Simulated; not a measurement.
# Al4B4Nd2, r2SCAN: a self-consistent calculation at fixed positions

Program: an electronic-structure code (development build), plane waves with its own PAW datasets. The cell is a known structure type with other elements put in, at an estimated volume. It was generated, and needn't be a real material.

## Input

Lengths are in Å, energies in eV and positions fractional. Keys for the starting density, mixing and convergence are left out.

```yaml
crystal:
  lattice:
    - [5.82413957, 0.0, 0.0]
    - [0.0, 5.82413957, 0.0]
    - [0.0, 0.0, 4.07551234]
  atoms:
    - { symbol: Al, position: [0.161, 0.661, 0.5] }
    - { symbol: Al, position: [0.339, 0.161, 0.5] }
    - { symbol: Al, position: [0.839, 0.339, 0.5] }
    - { symbol: Al, position: [0.661, 0.839, 0.5] }
    - { symbol: B, position: [0.361, 0.861, 0.5] }
    - { symbol: B, position: [0.139, 0.361, 0.5] }
    - { symbol: B, position: [0.639, 0.139, 0.5] }
    - { symbol: B, position: [0.861, 0.639, 0.5] }
    - { symbol: Nd, position: [0.0, 0.0, 0.0] }
    - { symbol: Nd, position: [0.5, 0.5, 0.0] }
kpoints:
  mp_grid: { grid: [3, 3, 5], shift: [0.5, 0.5, 0.5] }
magnetization:
  spin_polarized: false
scf:
  occupations: { method: methfessel_paxton, width: 0.0217 }
hamiltonian:
  pseudopotentials: { kind: paw }
  xc: r2scan
basis:
  ecutwfc: 500
```

## Result

- Free energy: -17455.7087 eV per cell, -1745.5709 eV per atom (its zero depends on the PAW datasets)
- Energy extrapolated to zero smearing: -17455.7088 eV per cell
- Valence electrons: 52
- k-points at the start of the run: 23 (the crystal's symmetry wasn't imposed)
- Spin: not polarised

Electrons near each atom are the smooth valence density's integral over a sphere (radii in Å: Al 1.40, B 1.15, Nd 1.40). The spheres may overlap, only waves up to 11 Å⁻¹ are summed, and the values aren't ionic charges.

| Atom | Electrons |
|---|---|
| Al 1 | 3.84 |
| Al 2 | 3.84 |
| Al 3 | 3.84 |
| Al 4 | 3.84 |
| B 5 | 3.54 |
| B 6 | 3.55 |
| B 7 | 3.54 |
| B 8 | 3.55 |
| Nd 9 | 11.61 |
| Nd 10 | 11.61 |

Long-wave Fourier components of the smooth valence density, as its integral over the cell times exp(-iG·r), in electrons:

| h k l | d, Å | Re | Im |
|---|---|---|---|
| 1 1 0 | 4.118 | 13.0 | 0.00 |
| 1 -1 0 | 4.118 | 13.0 | 0.00 |
| 0 0 1 | 4.075 | 4.04 | 0.00 |
| 0 1 -1 | 3.339 | -0.02 | 0.00 |
| 1 0 -1 | 3.339 | 0.02 | 0.00 |
| 0 2 0 | 2.912 | 10.5 | 0.00 |
| 2 0 0 | 2.912 | 10.5 | 0.00 |
| 1 1 1 | 2.897 | 15.4 | 0.00 |
| 1 1 -1 | 2.897 | 15.3 | 0.00 |
| 1 -1 1 | 2.897 | 15.3 | 0.00 |
| 1 -1 -1 | 2.897 | 15.3 | 0.00 |
| 1 2 0 | 2.605 | 3.28 | 0.00 |
| 1 -2 0 | 2.605 | -3.29 | 0.00 |
| 2 1 0 | 2.605 | -3.28 | 0.00 |

This state isn't known to be the ground state.
